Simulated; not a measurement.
# Ru2Al2, r2SCAN with spin-orbit coupling: a self-consistent calculation at fixed positions

Program: an electronic-structure code (development build), plane waves with its own PAW datasets. The cell is strained, with displaced atoms. It was generated, and needn't be a real material.

## Input

Lengths are in Å, energies in eV and positions fractional. Keys for the starting density, mixing and convergence are left out.

```yaml
crystal:
  lattice:
    - [6.025248, -0.112979, 0.08869]
    - [-0.05649, 3.058623, -0.020512]
    - [0.044345, -0.020512, 3.038495]
  atoms:
    - { symbol: Ru, position: [0.273415, 0.494654, 0.465192], spin: 2, spin_axis: [0.01459, -0.00675, 0.99987] }
    - { symbol: Ru, position: [0.731798, 0.511012, 0.440352], spin: 2, spin_axis: [0.01459, -0.00675, 0.99987] }
    - { symbol: Al, position: [0.011725, 0.024811, 0.968052] }
    - { symbol: Al, position: [0.484323, 0.983691, 0.946096] }
kpoints:
  mp_grid: { grid: [3, 6, 6], shift: [0.5, 0.5, 0.0] }
magnetization:
  noncollinear: true
  spin_orbit: true
scf:
  occupations: { method: fermi_dirac }
hamiltonian:
  pseudopotentials: { kind: paw_fr }
  xc: r2scan
basis:
  ecutwfc: 500
```

## Result

- Free energy: -12851.3629 eV per cell, -3212.8407 eV per atom (its zero depends on the PAW datasets)
- Energy extrapolated to zero smearing: -12851.3113 eV per cell
- Valence electrons: 38
- k-points at the start of the run: 108
- Spin: spinor wavefunctions, with every site's spin moment under 0.01 μB

Electrons near each atom are the smooth valence density's integral over a sphere (radii in Å: Ru 1.40, Al 1.40). The spheres may overlap, only waves up to 11 Å⁻¹ are summed, and the values aren't ionic charges.

| Atom | Electrons |
|---|---|
| Ru 1 | 15.44 |
| Ru 2 | 15.23 |
| Al 3 | 2.33 |
| Al 4 | 2.77 |

Long-wave Fourier components of the smooth valence density, as its integral over the cell times exp(-iG·r), in electrons:

| h k l | d, Å | Re | Im |
|---|---|---|---|
| 1 0 0 | 6.020 | -3.68 | -0.30 |
| 0 1 0 | 3.057 | -18.6 | 0.32 |
| 0 0 1 | 3.037 | -17.6 | -5.41 |
| 2 0 0 | 3.010 | -17.8 | 0.66 |
| 1 -1 0 | 2.767 | 3.24 | 0.06 |
| 1 0 1 | 2.744 | 3.55 | 0.92 |
| 1 1 0 | 2.686 | 1.36 | -0.19 |
| 1 0 -1 | 2.681 | 0.84 | -0.25 |
| 2 -1 0 | 2.186 | 12.5 | -0.19 |
| 2 0 1 | 2.170 | 11.7 | 3.17 |
| 0 1 -1 | 2.168 | 12.2 | -3.96 |
| 0 1 1 | 2.141 | 12.1 | 3.48 |
| 2 0 -1 | 2.108 | 11.4 | -3.91 |
| 2 1 0 | 2.106 | 12.0 | -0.61 |

This state isn't known to be the ground state.
